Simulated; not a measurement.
# Pt2Se4, HSE06: a self-consistent calculation at fixed positions

Program: an electronic-structure code (development build), plane waves with its own PAW datasets. The cell is a known structure type with other elements put in, at an estimated volume. It was generated, and needn't be a real material.

## Input

Lengths are in Å, energies in eV and positions fractional. Keys for the starting density, mixing and convergence are left out.

```yaml
crystal:
  lattice:
    - [6.1105, 0.0, 0.0]
    - [0.0, 6.1105, 0.0]
    - [0.0, 0.0, 4.17239]
  atoms:
    - { symbol: Pt, position: [0.0, 0.0, 0.0] }
    - { symbol: Pt, position: [0.5, 0.5, 0.5] }
    - { symbol: Se, position: [0.302, 0.302, 0.0] }
    - { symbol: Se, position: [0.198, 0.802, 0.5] }
    - { symbol: Se, position: [0.698, 0.698, 0.0] }
    - { symbol: Se, position: [0.802, 0.198, 0.5] }
kpoints:
  mp_grid: { grid: [2, 2, 3], shift: [0, 0, 0] }
magnetization:
  spin_polarized: false
scf:
  occupations: { method: fermi_dirac, width: 0.1103 }
hamiltonian:
  pseudopotentials: { kind: paw }
  xc: hse06
basis:
  ecutwfc: 420
```

## Result

The hybrid ran on the mesh above. Its free energy and density were then corrected to a 3×3×4 mesh, by adding the change that a PBE run showed between the two meshes.

- Free energy: -46931.1240 eV per cell, -7821.8540 eV per atom (its zero depends on the PAW datasets)
- Valence electrons: 100
- k-points at the start of the run: 6
- Spin: not polarised

Electrons near each atom are the smooth valence density's integral over a sphere (radii in Å: Pt 1.40, Se 1.40). The spheres may overlap, only waves up to 11 Å⁻¹ are summed, and the values aren't ionic charges.

| Atom | Electrons |
|---|---|
| Pt 1 | 16.80 |
| Pt 2 | 16.80 |
| Se 3 | 14.80 |
| Se 4 | 14.80 |
| Se 5 | 14.80 |
| Se 6 | 14.80 |

Long-wave Fourier components of the smooth valence density, as its integral over the cell times exp(-iG·r), in electrons:

| h k l | d, Å | Re | Im |
|---|---|---|---|
| 1 1 0 | 4.321 | 32.8 | 0.00 |
| 1 -1 0 | 4.321 | 32.8 | 0.00 |
| 0 1 1 | 3.446 | 9.13 | 0.00 |
| 0 1 -1 | 3.446 | 9.13 | 0.00 |
| 1 0 1 | 3.446 | 9.13 | 0.00 |
| 1 0 -1 | 3.446 | 9.13 | 0.00 |
| 0 2 0 | 3.055 | -12.5 | 0.00 |
| 2 0 0 | 3.055 | -12.5 | 0.00 |
| 1 1 1 | 3.001 | -38.7 | 0.00 |
| 1 1 -1 | 3.001 | -38.7 | 0.00 |
| 1 -1 1 | 3.001 | 38.7 | 0.00 |
| 1 -1 -1 | 3.001 | 38.7 | 0.00 |
| 1 2 0 | 2.733 | 23.4 | 0.00 |
| 1 -2 0 | 2.733 | -23.4 | 0.00 |

This state isn't known to be the ground state.
